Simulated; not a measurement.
# DyNi, PBE: a self-consistent calculation at fixed positions

Program: an electronic-structure code (development build), plane waves with its own PAW datasets. The cell is a known structure type with other elements put in, then strained and with its atoms displaced. It was generated, and needn't be a real material.

## Input

Lengths are in Å, energies in eV and positions fractional. Keys for the starting density, mixing and convergence are left out.

```yaml
crystal:
  lattice:
    - [3.223, -0.071819, -0.099295]
    - [-0.071819, 3.302869, 0.022233]
    - [-0.099295, 0.022233, 3.355347]
  atoms:
    - { symbol: Dy, position: [0.524433, 0.521937, 0.505242] }
    - { symbol: Ni, position: [0.013784, 0.012288, 0.005264] }
kpoints:
  mp_grid: { grid: [6, 5, 5], shift: [0.5, 0.0, 0.0] }
magnetization:
  spin_polarized: true
scf:
  occupations: { method: fermi_dirac }
hamiltonian:
  pseudopotentials: { kind: paw }
  xc: pbe
basis:
  ecutwfc: 420
```

## Result

- Free energy: -16445.6291 eV per cell, -8222.8145 eV per atom (its zero depends on the PAW datasets)
- Energy extrapolated to zero smearing: -16445.5337 eV per cell
- Valence electrons: 38
- k-points at the start of the run: 75
- Spin: collinear
- Total spin moment of the cell: about 4.9 μB

Electrons near each atom are the smooth valence density's integral over a sphere (radii in Å: Dy 1.40, Ni 1.38). The spheres may overlap, only waves up to 11 Å⁻¹ are summed, and the values aren't ionic charges. The spin moments are the program's own, from other spheres that don't overlap.

| Atom | Electrons | Spin moment, μB |
|---|---|---|
| Dy 1 | 17.98 | 4.71 |
| Ni 2 | 17.62 | 0.09 |

Long-wave Fourier components of the smooth valence density, as its integral over the cell times exp(-iG·r), in electrons:

| h k l | d, Å | Re | Im |
|---|---|---|---|
| 0 0 1 | 3.350 | 0.79 | -0.03 |
| 0 1 0 | 3.300 | 0.92 | 0.75 |
| 1 0 0 | 3.216 | 1.00 | 0.80 |
| 1 0 -1 | 2.393 | 22.3 | -1.89 |
| 0 1 1 | 2.365 | 21.9 | -3.05 |
| 1 -1 0 | 2.355 | 22.1 | -0.27 |
| 0 1 -1 | 2.338 | 21.9 | -1.58 |
| 1 1 0 | 2.255 | 20.7 | -4.69 |
| 1 0 1 | 2.254 | 21.0 | -3.18 |
| 1 -1 -1 | 1.976 | 1.82 | 0.10 |
| 1 1 -1 | 1.901 | 2.08 | 0.76 |
| 1 -1 1 | 1.881 | 1.92 | -0.03 |
| 1 1 1 | 1.842 | 2.17 | 0.57 |
| 0 0 2 | 1.675 | 15.4 | -1.02 |

This state isn't known to be the ground state. An open f shell has many self-consistent states, and a run often ends in a higher one.
